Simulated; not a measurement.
# PrTaSr2O6, PBEsol +U: a self-consistent calculation at fixed positions

Program: an electronic-structure code (development build), plane waves with its own PAW datasets. The cell is a known structure type with other elements put in, at an estimated volume. It was generated, and needn't be a real material.

## Input

Lengths are in Å, energies in eV and positions fractional. Keys for the starting density, mixing and convergence are left out.

```yaml
crystal:
  lattice:
    - [0.0, 4.3510328, 4.3510328]
    - [4.3510328, 0.0, 4.3510328]
    - [4.3510328, 4.3510328, 0.0]
  atoms:
    - { symbol: Pr, position: [0.0, 0.0, 0.0], spin: 2.0 }
    - { symbol: Ta, position: [0.5, 0.5, 0.5] }
    - { symbol: Sr, position: [0.25, 0.25, 0.25] }
    - { symbol: Sr, position: [0.75, 0.75, 0.75] }
    - { symbol: O, position: [0.728681338, 0.271318662, 0.271318662] }
    - { symbol: O, position: [0.271318662, 0.728681338, 0.728681338] }
    - { symbol: O, position: [0.271318662, 0.728681338, 0.271318662] }
    - { symbol: O, position: [0.728681338, 0.271318662, 0.728681338] }
    - { symbol: O, position: [0.271318662, 0.271318662, 0.728681338] }
    - { symbol: O, position: [0.728681338, 0.728681338, 0.271318662] }
kpoints:
  mp_grid: { grid: [4, 4, 4], shift: [0.0, 0.0, 0.0] }
magnetization:
  spin_polarized: true
scf:
  occupations: { method: fermi_dirac }
hamiltonian:
  pseudopotentials: { kind: paw }
  xc: pbesol
  hubbard:
    projectors: all-electron-ortho-atomic
    sites: [{ species: Pr, l: f, u_eff: 4.03 }]
basis:
  ecutwfc: 420
```

## Result

- Free energy: -27011.4220 eV per cell, -2701.1422 eV per atom (its zero depends on the PAW datasets)
- Energy extrapolated to zero smearing: -27011.4220 eV per cell
- Valence electrons: 82
- k-points at the start of the run: 36 (the crystal's symmetry wasn't imposed)
- Spin: collinear
- Total spin moment of the cell: about 2.0 μB

Electrons near each atom are the smooth valence density's integral over a sphere (radii in Å: Pr 1.40, Ta 1.40, Sr 1.40, O 0.95). The spheres may overlap, only waves up to 11 Å⁻¹ are summed, and the values aren't ionic charges. The spin moments are the program's own, from other spheres that don't overlap.

| Atom | Electrons | Spin moment, μB |
|---|---|---|
| Pr 1 | 10.53 | 1.88 |
| Ta 2 | 11.92 | 0.00 |
| Sr 3 | 7.89 | 0.00 |
| Sr 4 | 7.89 | 0.00 |
| O 5 | 5.67 | -0.01 |
| O 6 | 5.67 | -0.01 |
| O 7 | 5.67 | -0.01 |
| O 8 | 5.67 | -0.01 |
| O 9 | 5.67 | -0.01 |
| O 10 | 5.67 | -0.01 |

Eigenvalues of the Hubbard occupation matrices (spin up; spin down):

- Pr 1 4f: 0.01 0.01 0.02 0.03 0.03 1.00 1.00; 0.00 0.01 0.01 0.01 0.02 0.02 0.02

Long-wave Fourier components of the smooth valence density, as its integral over the cell times exp(-iG·r), in electrons:

| h k l | d, Å | Re | Im |
|---|---|---|---|
| 0 0 1 | 5.024 | -4.88 | 0.00 |
| 0 1 0 | 5.024 | -4.88 | 0.00 |
| 1 0 0 | 5.024 | -4.88 | 0.00 |
| 1 1 1 | 5.024 | -4.88 | 0.00 |
| 0 1 1 | 4.351 | 15.5 | 0.00 |
| 1 0 1 | 4.351 | 15.5 | 0.00 |
| 1 1 0 | 4.351 | 15.5 | 0.00 |
| 0 1 -1 | 3.077 | 13.3 | 0.00 |
| 1 0 -1 | 3.077 | 13.3 | 0.00 |
| 1 1 2 | 3.077 | 13.3 | 0.00 |
| 1 2 1 | 3.077 | 13.3 | 0.00 |
| 1 -1 0 | 3.077 | 13.3 | 0.00 |
| 2 1 1 | 3.077 | 13.3 | 0.00 |
| 0 1 2 | 2.624 | 0.19 | 0.00 |

This state isn't known to be the ground state. An open f shell has many self-consistent states, and a run often ends in a higher one.
